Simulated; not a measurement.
# Si2Ni2Pr, PBE +U: a self-consistent calculation at fixed positions

Program: an electronic-structure code (development build), plane waves with its own PAW datasets. The cell is a known structure type with other elements put in, at an estimated volume. It was generated, and needn't be a real material.

## Input

Lengths are in Å, energies in eV and positions fractional. Keys for the starting density, mixing and convergence are left out.

```yaml
crystal:
  lattice:
    - [0.0, 4.04813453, 0.0]
    - [4.04813453, 0.0, 0.0]
    - [2.02406676, 2.02406676, -4.93347492]
  atoms:
    - { symbol: Si, position: [0.378, 0.378, 0.244] }
    - { symbol: Si, position: [0.622, 0.622, 0.756] }
    - { symbol: Ni, position: [0.75, 0.25, 0.5], spin: 2.0 }
    - { symbol: Ni, position: [0.25, 0.75, 0.5], spin: 2.0 }
    - { symbol: Pr, position: [0.0, 0.0, 0.0], spin: 2.0 }
kpoints:
  mp_grid: { grid: [5, 5, 4], shift: [0.5, 0.5, 0.5] }
magnetization:
  spin_polarized: true
scf:
  occupations: { method: fermi_dirac }
hamiltonian:
  pseudopotentials: { kind: paw }
  xc: pbe
  hubbard:
    projectors: all-electron-ortho-atomic
    sites:
      - { species: Ni, l: d, u_eff: 4.17 }
      - { species: Pr, l: f, u_eff: 4.25 }
basis:
  ecutwfc: 420
```

## Result

- Free energy: -19884.9749 eV per cell, -3976.9950 eV per atom (its zero depends on the PAW datasets)
- Energy extrapolated to zero smearing: -19884.9204 eV per cell
- Valence electrons: 57
- k-points at the start of the run: 30
- Spin: collinear
- Total spin moment of the cell: about 2.2 μB

Electrons near each atom are the smooth valence density's integral over a sphere (radii in Å: Si 1.40, Ni 1.38, Pr 1.40). The spheres may overlap, only waves up to 11 Å⁻¹ are summed, and the values aren't ionic charges. The spin moments are the program's own, from other spheres that don't overlap.

| Atom | Electrons | Spin moment, μB |
|---|---|---|
| Si 1 | 3.55 | 0.00 |
| Si 2 | 3.55 | 0.00 |
| Ni 3 | 17.80 | 0.07 |
| Ni 4 | 17.80 | 0.07 |
| Pr 5 | 10.40 | 2.00 |

Long-wave Fourier components of the smooth valence density, as its integral over the cell times exp(-iG·r), in electrons:

| h k l | d, Å | Re | Im |
|---|---|---|---|
| 0 0 1 | 4.934 | -22.9 | 0.00 |
| 0 1 0 | 3.745 | 4.73 | 0.00 |
| 0 1 1 | 3.745 | 4.73 | 0.00 |
| 1 0 0 | 3.745 | 4.73 | 0.00 |
| 1 0 1 | 3.745 | 4.73 | 0.00 |
| 1 1 1 | 2.862 | -19.8 | 0.00 |
| 1 -1 0 | 2.862 | -19.7 | 0.00 |
| 0 1 2 | 2.553 | 5.02 | 0.00 |
| 0 1 -1 | 2.553 | 5.02 | 0.00 |
| 1 0 2 | 2.553 | 5.02 | 0.00 |
| 1 0 -1 | 2.553 | 5.02 | 0.00 |
| 1 1 0 | 2.476 | 28.6 | 0.00 |
| 1 1 2 | 2.476 | 28.6 | 0.00 |
| 1 -1 1 | 2.476 | 28.7 | 0.00 |

This state isn't known to be the ground state. An open f shell has many self-consistent states, and a run often ends in a higher one.
